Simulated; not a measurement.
# SrO6Ba2Rh, HSE06: a self-consistent calculation at fixed positions

Program: an electronic-structure code (development build), plane waves with its own PAW datasets. The cell is a known structure type with other elements put in, then strained and with its atoms displaced. It was generated, and needn't be a real material.

## Input

Lengths are in Å, energies in eV and positions fractional. Keys for the starting density, mixing and convergence are left out.

```yaml
crystal:
  lattice:
    - [2.979033, 3.018237, 4.246142]
    - [3.055085, -3.161914, 4.312156]
    - [6.191621, -0.072452, -0.075411]
  atoms:
    - { symbol: Sr, position: [0.504833, 0.518461, 0.973495] }
    - { symbol: O, position: [0.236312, 0.740154, 0.290755] }
    - { symbol: O, position: [0.798463, 0.275034, 0.681126] }
    - { symbol: O, position: [0.801547, 0.250197, 0.250271] }
    - { symbol: O, position: [0.199428, 0.739864, 0.768077] }
    - { symbol: Ba, position: [0.743986, 0.727928, 0.28643] }
    - { symbol: Ba, position: [0.265499, 0.249503, 0.703994] }
    - { symbol: Rh, position: [0.008837, 0.999165, 0.507084] }
    - { symbol: O, position: [0.255849, 0.195949, 0.294903] }
    - { symbol: O, position: [0.757139, 0.812341, 0.715961] }
kpoints:
  mp_grid: { grid: [2, 2, 2], shift: [0, 0, 0] }
magnetization:
  spin_polarized: false
scf:
  occupations: { method: cold, width: 0.2085 }
hamiltonian:
  pseudopotentials: { kind: paw }
  xc: hse06
basis:
  ecutwfc: 420
```

## Result

The hybrid ran on the mesh above. Its free energy and density were then corrected to a 4×4×4 mesh, by adding the change that a PBE run showed between the two meshes.

- Free energy: -25265.1373 eV per cell, -2526.5137 eV per atom (its zero depends on the PAW datasets)
- Valence electrons: 83
- k-points at the start of the run: 8
- Spin: not polarised

Electrons near each atom are the smooth valence density's integral over a sphere (radii in Å: Sr 1.40, O 0.95, Ba 1.40, Rh 1.40). The spheres may overlap, only waves up to 11 Å⁻¹ are summed, and the values aren't ionic charges.

| Atom | Electrons |
|---|---|
| Sr 1 | 8.28 |
| O 2 | 5.58 |
| O 3 | 5.64 |
| O 4 | 5.58 |
| O 5 | 5.65 |
| Ba 6 | 7.32 |
| Ba 7 | 7.32 |
| Rh 8 | 16.75 |
| O 9 | 5.63 |
| O 10 | 5.65 |

Long-wave Fourier components of the smooth valence density, as its integral over the cell times exp(-iG·r), in electrons:

| h k l | d, Å | Re | Im |
|---|---|---|---|
| 0 0 1 | 5.104 | -15.9 | 1.41 |
| 0 1 0 | 5.070 | 8.16 | 0.80 |
| 1 0 0 | 4.978 | 11.4 | -0.79 |
| 1 1 1 | 4.957 | -9.99 | 1.79 |
| 0 1 1 | 4.426 | -19.4 | 2.68 |
| 1 0 1 | 4.319 | -18.9 | 0.79 |
| 1 1 0 | 4.315 | 18.8 | -2.73 |
| 0 1 -1 | 3.108 | -13.7 | 2.60 |
| 1 0 -1 | 3.102 | -14.1 | -0.63 |
| 1 1 2 | 3.094 | 13.4 | -0.51 |
| 1 -1 0 | 3.089 | 13.1 | -0.22 |
| 1 2 1 | 3.077 | -13.9 | -1.75 |
| 2 1 1 | 3.001 | -14.3 | 1.43 |
| 0 1 2 | 2.673 | -1.17 | -2.62 |

This state isn't known to be the ground state.
